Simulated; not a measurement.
# Cs, a composed functional: a self-consistent calculation at fixed positions

Program: an electronic-structure code (development build), plane waves with its own PAW datasets. The cell is a known structure type with other elements put in, then strained and with its atoms displaced. It was generated, and needn't be a real material.

## Input

Lengths are in Å, energies in eV and positions fractional. Keys for the starting density, mixing and convergence are left out.

```yaml
crystal:
  lattice:
    - [-0.018253, 3.974621, -0.005205]
    - [4.034204, -0.018253, -0.009411]
    - [2.015137, 1.982145, -3.153306]
  atoms:
    - { symbol: Cs, position: [0.002598, 0.010945, 0.999879] }
kpoints:
  mp_grid: { grid: [5, 5, 6], shift: [0.5, 0.5, 0.5] }
magnetization:
  spin_polarized: false
scf:
  occupations: { method: cold, width: 0.2841 }
  lower_state_search: "off"
hamiltonian:
  pseudopotentials: { kind: paw }
  xc: { exchange: slater, correlation: lyp }
basis:
  ecutwfc: 420
```

## Result

- Free energy: -5436.7507 eV per cell, -5436.7507 eV per atom (its zero depends on the PAW datasets)
- Energy extrapolated to zero smearing: -5436.7499 eV per cell
- Valence electrons: 9
- k-points at the start of the run: 75
- Spin: not polarised

Electrons near each atom are the smooth valence density's integral over a sphere (radii in Å: Cs 1.40). The spheres may overlap, only waves up to 11 Å⁻¹ are summed, and the values aren't ionic charges.

| Atom | Electrons |
|---|---|
| Cs 1 | 6.66 |

Long-wave Fourier components of the smooth valence density, as its integral over the cell times exp(-iG·r), in electrons:

| h k l | d, Å | Re | Im |
|---|---|---|---|
| 0 1 1 | 3.403 | 3.65 | -0.25 |
| 0 1 0 | 3.389 | 3.62 | -0.25 |
| 1 0 1 | 3.364 | 3.59 | -0.06 |
| 1 0 0 | 3.356 | 3.57 | -0.06 |
| 0 0 1 | 3.146 | 3.24 | 0.00 |
| 1 -1 0 | 2.844 | 2.65 | 0.14 |
| 1 1 1 | 2.818 | 2.59 | -0.22 |
| 1 -1 -1 | 2.111 | 0.90 | 0.05 |
| 1 -1 1 | 2.108 | 0.89 | 0.05 |
| 1 1 2 | 2.104 | 0.88 | -0.07 |
| 1 1 0 | 2.094 | 0.85 | -0.07 |
| 0 2 1 | 2.017 | 0.66 | -0.09 |
| 2 0 1 | 1.987 | 0.59 | -0.02 |
| 0 1 2 | 1.864 | 0.32 | -0.02 |

This state isn't known to be the ground state.
